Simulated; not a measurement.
# Y4O16Cd4, a composed functional: a self-consistent calculation at fixed positions

Program: an electronic-structure code (development build), plane waves with its own PAW datasets. The cell is disordered. It was generated, and needn't be a real material.

## Input

Lengths are in Å, energies in eV and positions fractional. Keys for the starting density, mixing and convergence are left out.

```yaml
crystal:
  lattice:
    - [7.349021, -0.308275, 0.018459]
    - [0.075794, 6.160897, 0.081067]
    - [1.331252, -0.377722, 7.268641]
  atoms:
    - { symbol: "Y", position: [0.163117, 0.483685, 0.210372] }
    - { symbol: "Y", position: [0.963965, 0.183509, 0.860205] }
    - { symbol: "Y", position: [0.469968, 0.42834, 0.784016] }
    - { symbol: "Y", position: [0.633174, 0.492712, 0.181424] }
    - { symbol: O, position: [0.548005, 0.901628, 0.965192] }
    - { symbol: O, position: [0.84865, 0.574537, 0.870727] }
    - { symbol: O, position: [0.766527, 0.831549, 0.829745] }
    - { symbol: O, position: [0.860658, 0.113032, 0.209909] }
    - { symbol: O, position: [0.471958, 0.784676, 0.418126] }
    - { symbol: O, position: [0.198022, 0.950542, 0.213256] }
    - { symbol: O, position: [0.163561, 0.477025, 0.661227] }
    - { symbol: O, position: [0.905908, 0.222357, 0.525758] }
    - { symbol: Cd, position: [0.617272, 0.125114, 0.455966] }
    - { symbol: Cd, position: [0.173192, 0.879069, 0.547393] }
    - { symbol: Cd, position: [0.865171, 0.591362, 0.558558] }
    - { symbol: Cd, position: [0.242073, 0.83539, 0.909432] }
    - { symbol: O, position: [0.517279, 0.009231, 0.751198] }
    - { symbol: O, position: [0.756886, 0.809707, 0.360598] }
    - { symbol: O, position: [0.411817, 0.160013, 0.059108] }
    - { symbol: O, position: [0.815443, 0.962566, 0.613991] }
    - { symbol: O, position: [0.631312, 0.070058, 0.137842] }
    - { symbol: O, position: [0.430494, 0.837274, 0.191806] }
    - { symbol: O, position: [0.951255, 0.980094, 0.385634] }
    - { symbol: O, position: [0.373794, 0.106608, 0.300939] }
kpoints:
  mp_grid: { grid: [3, 3, 3], shift: [0.0, 0.0, 0.5] }
magnetization:
  spin_polarized: false
scf:
  occupations: { method: fermi_dirac }
  lower_state_search: "off"
hamiltonian:
  pseudopotentials: { kind: paw }
  xc: { exchange: r2scan, correlation: pbe }
basis:
  ecutwfc: 500
```

## Result

- Free energy: -57555.8052 eV per cell, -2398.1585 eV per atom (its zero depends on the PAW datasets)
- Energy extrapolated to zero smearing: -57555.5863 eV per cell
- Valence electrons: 220
- k-points at the start of the run: 14
- Spin: not polarised

Electrons near each atom are the smooth valence density's integral over a sphere (radii in Å: Y 1.40, O 0.95, Cd 1.40). The spheres may overlap, only waves up to 11 Å⁻¹ are summed, and the values aren't ionic charges.

| Atom | Electrons |
|---|---|
| Y 1 | 8.62 |
| Y 2 | 8.63 |
| Y 3 | 8.67 |
| Y 4 | 8.65 |
| O 5 | 5.42 |
| O 6 | 5.52 |
| O 7 | 5.43 |
| O 8 | 5.46 |
| O 9 | 5.49 |
| O 10 | 5.46 |
| O 11 | 5.48 |
| O 12 | 5.53 |
| Cd 13 | 18.88 |
| Cd 14 | 18.68 |
| Cd 15 | 18.76 |
| Cd 16 | 18.76 |
| O 17 | 5.49 |
| O 18 | 5.50 |
| O 19 | 5.47 |
| O 20 | 5.53 |
| O 21 | 5.45 |
| O 22 | 5.45 |
| O 23 | 5.43 |
| O 24 | 5.46 |

Long-wave Fourier components of the smooth valence density, as its integral over the cell times exp(-iG·r), in electrons:

| h k l | d, Å | Re | Im |
|---|---|---|---|
| 0 0 1 | 7.269 | -24.7 | 2.36 |
| 1 0 0 | 7.227 | -2.96 | 6.91 |
| 0 1 0 | 6.156 | 40.4 | 20.5 |
| 1 0 1 | 5.672 | -16.1 | -5.13 |
| 0 1 -1 | 4.771 | 7.21 | 10.2 |
| 1 -1 0 | 4.742 | -34.7 | -18.8 |
| 1 0 -1 | 4.711 | -20.9 | -38.3 |
| 1 1 0 | 4.633 | 2.77 | 0.77 |
| 0 1 1 | 4.628 | -18.1 | -13.2 |
| 1 -1 1 | 4.263 | 11.4 | 11.5 |
| 1 1 1 | 4.086 | 4.47 | -14.2 |
| 1 1 -1 | 3.750 | 1.55 | -15.2 |
| 1 -1 -1 | 3.733 | -3.43 | 9.04 |
| 0 0 2 | 3.634 | 15.2 | 4.94 |

This state isn't known to be the ground state.
